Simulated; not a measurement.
# HgRe2, a composed functional: a self-consistent calculation at fixed positions

Program: an electronic-structure code (development build), plane waves with its own PAW datasets. The cell is a known structure type with other elements put in, at an estimated volume. It was generated, and needn't be a real material.

## Input

Lengths are in Å, energies in eV and positions fractional. Keys for the starting density, mixing and convergence are left out.

```yaml
crystal:
  lattice:
    - [0.0, 2.903444, 2.903444]
    - [2.903444, 0.0, 2.903444]
    - [2.903444, 2.903444, 0.0]
  atoms:
    - { symbol: Hg, position: [0.0, 0.0, 0.0] }
    - { symbol: Re, position: [0.25, 0.25, 0.25] }
    - { symbol: Re, position: [0.75, 0.75, 0.75] }
kpoints:
  mp_grid: { grid: [5, 5, 5], shift: [0.0, 0.0, 0.0] }
magnetization:
  spin_polarized: false
scf:
  occupations: { method: fermi_dirac, width: 0.0177 }
  lower_state_search: "off"
hamiltonian:
  pseudopotentials: { kind: paw }
  xc: { exchange: { b88: 0.31, pbe: 0.69 }, correlation: lyp }
basis:
  ecutwfc: 420
```

## Result

- Free energy: -35537.1252 eV per cell, -11845.7084 eV per atom (its zero depends on the PAW datasets)
- Energy extrapolated to zero smearing: -35537.1209 eV per cell
- Valence electrons: 50
- k-points at the start of the run: 10
- Spin: not polarised

Electrons near each atom are the smooth valence density's integral over a sphere (radii in Å: Hg 1.40, Re 1.40). The spheres may overlap, only waves up to 11 Å⁻¹ are summed, and the values aren't ionic charges.

| Atom | Electrons |
|---|---|
| Hg 1 | 19.77 |
| Re 2 | 13.96 |
| Re 3 | 13.96 |

Long-wave Fourier components of the smooth valence density, as its integral over the cell times exp(-iG·r), in electrons:

| h k l | d, Å | Re | Im |
|---|---|---|---|
| 0 0 1 | 3.353 | 13.5 | 0.00 |
| 0 1 0 | 3.353 | 13.5 | 0.00 |
| 1 0 0 | 3.353 | 13.5 | 0.00 |
| 1 1 1 | 3.353 | 13.5 | 0.00 |
| 0 1 1 | 2.903 | -3.80 | 0.00 |
| 1 0 1 | 2.903 | -3.80 | 0.00 |
| 1 1 0 | 2.903 | -3.80 | 0.00 |
| 0 1 -1 | 2.053 | 17.6 | 0.00 |
| 1 0 -1 | 2.053 | 17.6 | 0.00 |
| 1 1 2 | 2.053 | 17.6 | 0.00 |
| 1 2 1 | 2.053 | 17.6 | 0.00 |
| 1 -1 0 | 2.053 | 17.6 | 0.00 |
| 2 1 1 | 2.053 | 17.6 | 0.00 |
| 0 1 2 | 1.751 | 5.96 | 0.00 |

This state isn't known to be the ground state.
